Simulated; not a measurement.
# N2Al2, r2SCAN: a self-consistent calculation at fixed positions

Program: an electronic-structure code (development build), plane waves with its own PAW datasets. The cell is a crystal's, with a point defect. It was generated, and needn't be a real material.

## Input

Lengths are in Å, energies in eV and positions fractional. Keys for the starting density, mixing and convergence are left out.

```yaml
crystal:
  lattice:
    - [1.590875, 2.639645, -0.016425]
    - [-1.593975, 2.641435, -0.024873]
    - [0.013559, -0.038269, 4.866837]
  atoms:
    - { symbol: "N", position: [0.693347, 0.650921, 0.366631] }
    - { symbol: Al, position: [0.379982, 0.320597, 0.891008] }
    - { symbol: "N", position: [0.635295, 0.677659, 0.995563] }
    - { symbol: Al, position: [0.331027, 0.318716, 0.494691] }
kpoints:
  mp_grid: { grid: [7, 7, 4], shift: [0.5, 0.5, 0.0] }
magnetization:
  spin_polarized: false
scf:
  occupations: { method: fermi_dirac, width: 0.1469 }
  lower_state_search: "off"
hamiltonian:
  pseudopotentials: { kind: paw }
  xc: r2scan
basis:
  ecutwfc: 500
```

## Result

- Free energy: -1848.5355 eV per cell, -462.1339 eV per atom (its zero depends on the PAW datasets)
- Energy extrapolated to zero smearing: -1848.5311 eV per cell
- Valence electrons: 16
- k-points at the start of the run: 99
- Spin: not polarised

Electrons near each atom are the smooth valence density's integral over a sphere (radii in Å: N 1.02, Al 1.40). The spheres may overlap, only waves up to 11 Å⁻¹ are summed, and the values aren't ionic charges.

| Atom | Electrons |
|---|---|
| N 1 | 5.00 |
| Al 2 | 3.84 |
| N 3 | 5.08 |
| Al 4 | 3.48 |

Long-wave Fourier components of the smooth valence density, as its integral over the cell times exp(-iG·r), in electrons:

| h k l | d, Å | Re | Im |
|---|---|---|---|
| 0 0 1 | 4.866 | 1.02 | -2.01 |
| 0 1 0 | 2.728 | -3.58 | 4.78 |
| 1 0 0 | 2.726 | -3.68 | 4.78 |
| 1 1 0 | 2.640 | -3.15 | -4.83 |
| 0 0 2 | 2.433 | 2.72 | 3.20 |
| 0 1 -1 | 2.393 | -1.81 | 0.08 |
| 1 0 -1 | 2.382 | -3.11 | -0.03 |
| 1 0 1 | 2.375 | 0.82 | 0.81 |
| 0 1 1 | 2.367 | 1.65 | 2.01 |
| 1 1 -1 | 2.336 | 1.76 | -1.95 |
| 1 1 1 | 2.306 | -1.55 | -0.15 |
| 0 1 -2 | 1.828 | 1.15 | 2.83 |
| 1 0 -2 | 1.818 | 0.84 | 2.04 |
| 1 0 2 | 1.812 | -3.02 | 0.83 |

This state isn't known to be the ground state.
